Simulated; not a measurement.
# Ag2As4Ce2Pd5ZnTe, PBE: a self-consistent calculation at fixed positions

Program: an electronic-structure code (development build), plane waves with its own PAW datasets. The cell is a stack of two films. It was generated, and needn't be a real material.

## Input

Lengths are in Å, energies in eV and positions fractional. Keys for the starting density, mixing and convergence are left out.

```yaml
crystal:
  lattice:
    - [9.487783, -0.034491, 0.036626]
    - [-0.014976, 4.233356, 0.009448]
    - [0.032427, 0.019264, 8.637659]
  atoms:
    - { symbol: Ag, position: [0.628221, 0.835923, 0.423831] }
    - { symbol: Ag, position: [0.622878, 0.307864, 0.139847] }
    - { symbol: As, position: [0.800217, 0.32597, 0.414652] }
    - { symbol: As, position: [0.438665, 0.810839, 0.141768] }
    - { symbol: Ce, position: [0.356672, 0.332357, 0.409102] }
    - { symbol: Ce, position: [0.892085, 0.823552, 0.144567] }
    - { symbol: As, position: [0.128815, 0.811594, 0.420203] }
    - { symbol: As, position: [0.129177, 0.310029, 0.126774] }
    - { symbol: Pd, position: [0.145104, 0.323551, 0.676938] }
    - { symbol: Pd, position: [0.263554, 0.845991, 0.871763] }
    - { symbol: Pd, position: [0.796256, 0.322996, 0.848204] }
    - { symbol: Pd, position: [0.686604, 0.820226, 0.665571] }
    - { symbol: Pd, position: [0.594198, 0.826038, 0.953531] }
    - { symbol: Zn, position: [0.469513, 0.324842, 0.767021] }
    - { symbol: Te, position: [0.968058, 0.835242, 0.774253] }
kpoints:
  mp_grid: { grid: [2, 4, 2], shift: [0.0, 0.5, 0.5] }
magnetization:
  spin_polarized: false
scf:
  occupations: { method: fermi_dirac }
  lower_state_search: "off"
hamiltonian:
  pseudopotentials: { kind: paw }
  xc: pbe
basis:
  ecutwfc: 420
```

## Result

- Free energy: -92920.7316 eV per cell, -6194.7154 eV per atom (its zero depends on the PAW datasets)
- Energy extrapolated to zero smearing: -92920.4125 eV per cell
- Valence electrons: 240
- k-points at the start of the run: 8
- Spin: not polarised

Electrons near each atom are the smooth valence density's integral over a sphere (radii in Å: Ag 1.40, As 1.40, Ce 1.40, Pd 1.40, Zn 1.40, Te 1.40). The spheres may overlap, only waves up to 11 Å⁻¹ are summed, and the values aren't ionic charges.

| Atom | Electrons |
|---|---|
| Ag 1 | 18.42 |
| Ag 2 | 18.13 |
| As 3 | 13.82 |
| As 4 | 14.19 |
| Ce 5 | 9.27 |
| Ce 6 | 9.24 |
| As 7 | 13.79 |
| As 8 | 13.74 |
| Pd 9 | 17.10 |
| Pd 10 | 16.97 |
| Pd 11 | 17.18 |
| Pd 12 | 17.49 |
| Pd 13 | 17.50 |
| Zn 14 | 10.90 |
| Te 15 | 14.07 |

Long-wave Fourier components of the smooth valence density, as its integral over the cell times exp(-iG·r), in electrons:

| h k l | d, Å | Re | Im |
|---|---|---|---|
| 1 0 0 | 9.487 | -16.4 | 23.5 |
| 0 0 1 | 8.637 | 12.6 | 15.7 |
| 1 0 1 | 6.411 | -11.8 | 12.7 |
| 1 0 -1 | 6.363 | -13.3 | -15.3 |
| 2 0 0 | 4.744 | -17.7 | -45.1 |
| 0 0 2 | 4.319 | -13.5 | 11.5 |
| 0 1 0 | 4.233 | 10.8 | 12.6 |
| 2 0 1 | 4.171 | 9.40 | -2.20 |
| 2 0 -1 | 4.145 | 19.8 | 21.1 |
| 1 0 2 | 3.942 | -19.5 | 7.18 |
| 1 0 -2 | 3.919 | -7.30 | 4.19 |
| 1 -1 0 | 3.876 | -4.49 | 14.7 |
| 1 1 0 | 3.856 | -8.77 | -11.8 |
| 0 1 1 | 3.808 | -2.26 | 2.72 |

This state isn't known to be the ground state.
